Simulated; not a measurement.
# Co4Sc2, PBE +U with spin-orbit coupling: a self-consistent calculation at fixed positions

Program: an electronic-structure code (development build), plane waves with its own PAW datasets. The cell is a known structure type with other elements put in, at an estimated volume. It was generated, and needn't be a real material.

## Input

Lengths are in Å, energies in eV and positions fractional. Keys for the starting density, mixing and convergence are left out.

```yaml
crystal:
  lattice:
    - [0.0, 3.783917, 0.0]
    - [6.144941, -1.891958, 0.0]
    - [0.0, 0.0, -3.91688]
  atoms:
    - { symbol: Co, position: [0.2, 0.4, 0.5], spin: 3, spin_axis: [0.70089, 0.4078, 0.58519] }
    - { symbol: Co, position: [0.8, 0.6, 0.5], spin: 3, spin_axis: [0.70089, 0.4078, 0.58519] }
    - { symbol: Sc, position: [0.36, 0.72, 0.0] }
    - { symbol: Sc, position: [0.64, 0.28, 0.0] }
    - { symbol: Co, position: [0.5, 0.0, 0.5], spin: 3, spin_axis: [0.70089, 0.4078, 0.58519] }
    - { symbol: Co, position: [0.0, 0.0, 0.0], spin: 3, spin_axis: [0.70089, 0.4078, 0.58519] }
kpoints:
  mp_grid: { grid: [5, 3, 5], shift: [0.5, 0.5, 0.0] }
magnetization:
  noncollinear: true
  spin_orbit: true
scf:
  occupations: { method: fermi_dirac }
hamiltonian:
  pseudopotentials: { kind: paw_fr }
  xc: pbe
  hubbard:
    projectors: all-electron-ortho-atomic
    sites: [{ species: Co, l: d, u_eff: 1.18 }]
basis:
  ecutwfc: 420
```

## Result

- Free energy: -24773.8789 eV per cell, -4128.9798 eV per atom (its zero depends on the PAW datasets)
- Energy extrapolated to zero smearing: -24773.8141 eV per cell
- Valence electrons: 90
- k-points at the start of the run: 38
- Spin: spinor wavefunctions
- Total spin moment of the cell: about (4.2, -0.1, 0.4) μB

Electrons near each atom are the smooth valence density's integral over a sphere (radii in Å: Co 1.39, Sc 1.40). The spheres may overlap, only waves up to 11 Å⁻¹ are summed, and the values aren't ionic charges. The spin moments are the program's own, under a smooth weight round each atom that overlaps its neighbours', so an atom can show some of a neighbour's spin and they needn't add up to the total.

| Atom | Electrons | Spin moment (x, y, z), μB |
|---|---|---|
| Co 1 | 16.74 | 1.32, -0.01, 0.14 |
| Co 2 | 16.74 | 1.32, -0.01, 0.14 |
| Sc 3 | 9.76 | -0.25, 0.00, -0.03 |
| Sc 4 | 9.76 | -0.25, 0.00, -0.03 |
| Co 5 | 16.52 | 1.26, -0.02, 0.13 |
| Co 6 | 16.59 | 1.12, -0.02, 0.11 |

Eigenvalues of the Hubbard occupation matrices (spin and orbital together):

- Co 1 3d: 0.47 0.54 0.68 0.73 0.81 0.90 0.91 0.94 0.95 0.97
- Co 2 3d: 0.47 0.54 0.68 0.73 0.81 0.90 0.91 0.94 0.95 0.97
- Co 5 3d: 0.34 0.42 0.71 0.89 0.89 0.89 0.91 0.94 0.95 0.96
- Co 6 3d: 0.37 0.52 0.70 0.87 0.88 0.88 0.89 0.93 0.94 0.95

Long-wave Fourier components of the smooth valence density, as its integral over the cell times exp(-iG·r), in electrons:

| h k l | d, Å | Re | Im |
|---|---|---|---|
| 0 1 0 | 6.145 | 2.50 | 0.00 |
| 0 0 1 | 3.917 | -12.8 | 0.00 |
| 1 0 0 | 3.616 | -0.85 | 0.00 |
| 1 -1 0 | 3.616 | -0.85 | 0.00 |
| 0 1 1 | 3.303 | 18.9 | 0.00 |
| 0 1 -1 | 3.303 | 18.9 | 0.00 |
| 0 2 0 | 3.072 | 21.5 | 0.00 |
| 1 1 0 | 2.780 | -9.14 | 0.00 |
| 1 -2 0 | 2.780 | -9.14 | 0.00 |
| 1 0 1 | 2.657 | 9.02 | 0.00 |
| 1 0 -1 | 2.657 | 9.02 | 0.00 |
| 1 -1 1 | 2.657 | 9.02 | 0.00 |
| 1 -1 -1 | 2.657 | 9.02 | 0.00 |
| 0 2 1 | 2.417 | -16.5 | 0.00 |

This state isn't known to be the ground state.
